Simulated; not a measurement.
# CaSb2Mg2, HSE06 with spin-orbit coupling: a self-consistent calculation at fixed positions

Program: an electronic-structure code (development build), plane waves with its own PAW datasets. The cell is a crystal's, with a point defect. It was generated, and needn't be a real material.

## Input

Lengths are in Å, energies in eV and positions fractional. Keys for the starting density, mixing and convergence are left out.

```yaml
crystal:
  lattice:
    - [4.719509, 0.007945, -0.008065]
    - [-2.352874, 4.118968, 0.031078]
    - [-0.013118, 0.050798, 7.790473]
  atoms:
    - { symbol: Ca, position: [0.949578, 0.996546, 0.95489] }
    - { symbol: Sb, position: [0.355436, 0.661455, 0.663679] }
    - { symbol: Mg, position: [0.738979, 0.391198, 0.390961] }
    - { symbol: Sb, position: [0.503932, 0.724973, 0.239228] }
    - { symbol: Mg, position: [0.640406, 0.343479, 0.713504] }
kpoints:
  mp_grid: { grid: [3, 3, 1], shift: [0, 0, 0] }
magnetization:
  noncollinear: true
  spin_orbit: true
scf:
  occupations: { method: fermi_dirac }
hamiltonian:
  pseudopotentials: { kind: paw_fr }
  xc: hse06
basis:
  ecutwfc: 420
```

## Result

The hybrid ran on the mesh above. Its free energy and density were then corrected to a 5×5×3 mesh, by adding the change that a PBE run showed between the two meshes.

- Free energy: -18639.3755 eV per cell, -3727.8751 eV per atom (its zero depends on the PAW datasets)
- Valence electrons: 60
- k-points at the start of the run: 5
- Spin: spinor wavefunctions, with every site's spin moment under 0.01 μB

Electrons near each atom are the smooth valence density's integral over a sphere (radii in Å: Ca 1.40, Sb 1.40, Mg 1.40). The spheres may overlap, only waves up to 11 Å⁻¹ are summed, and the values aren't ionic charges.

| Atom | Electrons |
|---|---|
| Ca 1 | 8.35 |
| Sb 2 | 13.17 |
| Mg 3 | 8.90 |
| Sb 4 | 13.18 |
| Mg 5 | 9.14 |

Long-wave Fourier components of the smooth valence density, as the integral over the cell of the density times exp(-iG·r), in electrons:

| h k l | d, Å | Re | Im |
|---|---|---|---|
| 0 0 1 | 7.790 | -6.90 | 3.59 |
| 0 1 0 | 4.123 | -11.4 | 8.86 |
| 1 0 0 | 4.102 | -17.0 | 7.88 |
| 1 -1 0 | 4.090 | -2.11 | 9.14 |
| 0 0 2 | 3.895 | -15.6 | -3.17 |
| 0 1 1 | 3.664 | 20.2 | -0.16 |
| 1 -1 -1 | 3.635 | 7.18 | 6.66 |
| 1 0 1 | 3.635 | 15.5 | 1.01 |
| 0 1 -1 | 3.624 | 8.51 | 3.24 |
| 1 0 -1 | 3.624 | 4.10 | -3.23 |
| 1 -1 1 | 3.607 | 16.1 | 1.43 |
| 0 1 2 | 2.850 | 19.4 | -3.81 |
| 1 -1 -2 | 2.834 | -4.77 | -7.99 |
| 1 0 2 | 2.829 | 7.83 | 10.8 |

This state isn't known to be the ground state.
